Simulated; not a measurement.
# Eu2Se8K2P2Be, a composed functional: a self-consistent calculation at fixed positions

Program: an electronic-structure code (development build), plane waves with its own PAW datasets. The cell is a crystal's, with a point defect. It was generated, and needn't be a real material.

## Input

Lengths are in Å, energies in eV and positions fractional. Keys for the starting density, mixing and convergence are left out.

```yaml
crystal:
  lattice:
    - [6.844841, 0.009407, -0.057561]
    - [0.009551, 6.918854, 0.003421]
    - [-2.817703, 0.000468, 8.633703]
  atoms:
    - { symbol: Eu, position: [0.724463, 0.255585, 0.547472] }
    - { symbol: Eu, position: [0.27226, 0.756075, 0.446899] }
    - { symbol: Se, position: [0.110391, 0.255577, 0.835618] }
    - { symbol: Se, position: [0.886588, 0.750034, 0.164665] }
    - { symbol: Se, position: [0.113063, 0.244376, 0.432006] }
    - { symbol: Se, position: [0.845447, 0.754208, 0.552859] }
    - { symbol: Se, position: [0.503922, 0.996556, 0.263004] }
    - { symbol: Se, position: [0.518179, 0.497996, 0.753843] }
    - { symbol: Se, position: [0.501382, 0.982518, 0.744453] }
    - { symbol: Se, position: [0.498286, 0.505759, 0.270305] }
    - { symbol: K, position: [0.765935, 0.237622, 0.066386] }
    - { symbol: K, position: [0.214176, 0.757409, 0.920408] }
    - { symbol: P, position: [0.308132, 0.26272, 0.703033] }
    - { symbol: P, position: [0.697011, 0.747448, 0.283897] }
    - { symbol: Be, position: [0.239482, 0.216277, 0.194706] }
kpoints:
  mp_grid: { grid: [3, 3, 2], shift: [0.0, 0.5, 0.0] }
magnetization:
  spin_polarized: false
scf:
  occupations: { method: cold, width: 0.0932 }
  lower_state_search: "off"
hamiltonian:
  pseudopotentials: { kind: paw }
  xc: { exchange: { rpw86: 0.52, rpbe: 0.48 }, correlation: lyp }
total_charge: 1
basis:
  ecutwfc: 420
```

## Result

- Free energy: -66236.7194 eV per cell, -4415.7813 eV per atom (its zero depends on the PAW datasets)
- Energy extrapolated to zero smearing: -66236.7003 eV per cell
- Valence electrons: 191
- k-points at the start of the run: 10
- Spin: not polarised

Electrons near each atom are the smooth valence density's integral over a sphere (radii in Å: Eu 1.40, Se 1.40, K 1.40, P 1.39, Be 1.31). The spheres may overlap, only waves up to 11 Å⁻¹ are summed, and the values aren't ionic charges.

| Atom | Electrons |
|---|---|
| Eu 1 | 14.64 |
| Eu 2 | 14.65 |
| Se 3 | 15.22 |
| Se 4 | 15.41 |
| Se 5 | 15.01 |
| Se 6 | 15.02 |
| Se 7 | 15.31 |
| Se 8 | 15.19 |
| Se 9 | 15.06 |
| Se 10 | 15.27 |
| K 11 | 7.82 |
| K 12 | 7.80 |
| P 13 | 5.15 |
| P 14 | 5.65 |
| Be 15 | 1.42 |

Long-wave Fourier components of the smooth valence density, as its integral over the cell times exp(-iG·r), in electrons:

| h k l | d, Å | Re | Im |
|---|---|---|---|
| 0 0 1 | 8.610 | -32.4 | -2.70 |
| 0 1 0 | 6.919 | 1.28 | 0.82 |
| 1 0 0 | 6.489 | -21.2 | 3.46 |
| 1 0 -1 | 6.220 | -6.47 | -1.01 |
| 0 1 1 | 5.396 | 20.6 | -2.44 |
| 0 1 -1 | 5.391 | -21.2 | 0.43 |
| 1 1 0 | 4.740 | -5.17 | -5.19 |
| 1 -1 0 | 4.726 | 5.99 | 2.36 |
| 1 1 -1 | 4.630 | -10.4 | 2.41 |
| 1 -1 -1 | 4.621 | 6.96 | 0.20 |
| 1 0 1 | 4.535 | 11.7 | -3.71 |
| 0 0 2 | 4.305 | -23.4 | 7.28 |
| 1 0 -2 | 4.267 | 5.13 | 4.11 |
| 1 1 1 | 3.797 | 6.52 | 4.05 |

This state isn't known to be the ground state.
